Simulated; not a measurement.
# Pd4Sb4Te3, r2SCAN: a self-consistent calculation at fixed positions

Program: an electronic-structure code (development build), plane waves with its own PAW datasets. The cell is a crystal's, with a point defect. It was generated, and needn't be a real material.

## Input

Lengths are in Å, energies in eV and positions fractional. Keys for the starting density, mixing and convergence are left out.

```yaml
crystal:
  lattice:
    - [6.908117, -0.029629, -0.140836]
    - [-0.029629, 6.610551, -0.182468]
    - [-0.140836, -0.182468, 6.508201]
  atoms:
    - { symbol: Pd, position: [0.98978, 0.962682, 0.042164] }
    - { symbol: Pd, position: [0.525517, 0.970409, 0.502228] }
    - { symbol: Pd, position: [0.49493, 0.511187, 0.997884] }
    - { symbol: Pd, position: [0.00057, 0.511524, 0.495702] }
    - { symbol: Sb, position: [0.632176, 0.602192, 0.634845] }
    - { symbol: Sb, position: [0.854023, 0.350975, 0.181975] }
    - { symbol: Sb, position: [0.116935, 0.905409, 0.344726] }
    - { symbol: Sb, position: [0.340519, 0.149366, 0.894098] }
    - { symbol: Te, position: [0.162329, 0.624186, 0.870477] }
    - { symbol: Te, position: [0.855206, 0.12204, 0.628655] }
    - { symbol: Te, position: [0.639121, 0.904387, 0.110563] }
kpoints:
  mp_grid: { grid: [3, 3, 3], shift: [0.5, 0.5, 0.5] }
magnetization:
  spin_polarized: false
scf:
  occupations: { method: gaussian, width: 0.1029 }
  lower_state_search: "off"
hamiltonian:
  pseudopotentials: { kind: paw }
  xc: r2scan
basis:
  ecutwfc: 500
```

## Result

- Free energy: -74923.2385 eV per cell, -6811.2035 eV per atom (its zero depends on the PAW datasets)
- Energy extrapolated to zero smearing: -74923.2217 eV per cell
- Valence electrons: 180
- k-points at the start of the run: 14
- Spin: not polarised

Electrons near each atom are the smooth valence density's integral over a sphere (radii in Å: Pd 1.40, Sb 1.40, Te 1.40). The spheres may overlap, only waves up to 11 Å⁻¹ are summed, and the values aren't ionic charges.

| Atom | Electrons |
|---|---|
| Pd 1 | 17.73 |
| Pd 2 | 17.25 |
| Pd 3 | 17.35 |
| Pd 4 | 17.35 |
| Sb 5 | 12.92 |
| Sb 6 | 13.04 |
| Sb 7 | 13.30 |
| Sb 8 | 12.94 |
| Te 9 | 14.12 |
| Te 10 | 14.07 |
| Te 11 | 14.14 |

Long-wave Fourier components of the smooth valence density, as its integral over the cell times exp(-iG·r), in electrons:

| h k l | d, Å | Re | Im |
|---|---|---|---|
| 1 0 0 | 6.903 | 9.02 | 13.3 |
| 0 1 0 | 6.603 | 11.3 | 11.3 |
| 0 0 1 | 6.496 | 9.80 | 2.23 |
| 1 0 -1 | 4.834 | -18.1 | -1.15 |
| 1 -1 0 | 4.797 | -7.34 | 6.67 |
| 0 1 -1 | 4.766 | -4.51 | 12.8 |
| 1 1 0 | 4.747 | 6.84 | -3.32 |
| 1 0 1 | 4.634 | -0.80 | -26.4 |
| 0 1 1 | 4.506 | 0.88 | -15.7 |
| 1 1 -1 | 3.966 | 34.5 | 17.9 |
| 1 -1 1 | 3.880 | 31.8 | 3.81 |
| 1 -1 -1 | 3.838 | 40.2 | -8.67 |
| 1 1 1 | 3.712 | 17.4 | 11.0 |
| 2 0 0 | 3.452 | 35.0 | -12.3 |

This state isn't known to be the ground state.
